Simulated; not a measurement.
# Cu2Zr2, r2SCAN: a self-consistent calculation at fixed positions

Program: an electronic-structure code (development build), plane waves with its own PAW datasets. The cell is a known structure type with other elements put in, then strained and with its atoms displaced. It was generated, and needn't be a real material.

## Input

Lengths are in Å, energies in eV and positions fractional. Keys for the starting density, mixing and convergence are left out.

```yaml
crystal:
  lattice:
    - [3.268784, -0.01873, -0.027703]
    - [-0.01873, 3.148914, -0.000144]
    - [-0.052746, -0.000275, 5.706036]
  atoms:
    - { symbol: Cu, position: [0.992029, 0.509835, 0.10116] }
    - { symbol: Cu, position: [0.479266, 0.028459, 0.911751] }
    - { symbol: Zr, position: [0.029667, 0.5362, 0.650325] }
    - { symbol: Zr, position: [0.480992, 0.017424, 0.368714] }
kpoints:
  mp_grid: { grid: [6, 6, 3], shift: [0.0, 0.0, 0.0] }
magnetization:
  spin_polarized: false
scf:
  occupations: { method: fermi_dirac }
  lower_state_search: "off"
hamiltonian:
  pseudopotentials: { kind: paw }
  xc: r2scan
basis:
  ecutwfc: 500
```

## Result

- Free energy: -21651.6889 eV per cell, -5412.9222 eV per atom (its zero depends on the PAW datasets)
- Energy extrapolated to zero smearing: -21651.6475 eV per cell
- Valence electrons: 62
- k-points at the start of the run: 56
- Spin: not polarised

Electrons near each atom are the smooth valence density's integral over a sphere (radii in Å: Cu 1.40, Zr 1.40). The spheres may overlap, only waves up to 11 Å⁻¹ are summed, and the values aren't ionic charges.

| Atom | Electrons |
|---|---|
| Cu 1 | 18.93 |
| Cu 2 | 18.96 |
| Zr 3 | 10.50 |
| Zr 4 | 10.49 |

Long-wave Fourier components of the smooth valence density, as its integral over the cell times exp(-iG·r), in electrons:

| h k l | d, Å | Re | Im |
|---|---|---|---|
| 0 0 1 | 5.705 | 16.7 | -0.44 |
| 1 0 0 | 3.268 | 0.05 | -3.21 |
| 0 1 0 | 3.149 | -0.09 | -1.01 |
| 1 0 -1 | 2.858 | -1.77 | 7.45 |
| 0 0 2 | 2.853 | 8.39 | -0.60 |
| 1 0 1 | 2.814 | 1.72 | -7.40 |
| 0 1 -1 | 2.757 | -0.50 | -9.20 |
| 0 1 1 | 2.756 | 0.34 | 5.73 |
| 1 -1 0 | 2.281 | -32.1 | -6.26 |
| 1 1 0 | 2.254 | -32.2 | 2.26 |
| 1 0 -2 | 2.168 | -4.38 | 29.0 |
| 1 0 2 | 2.131 | -0.81 | -29.1 |
| 1 -1 -1 | 2.127 | -15.4 | -4.23 |
| 0 1 -2 | 2.114 | -1.22 | -29.4 |

This state isn't known to be the ground state.
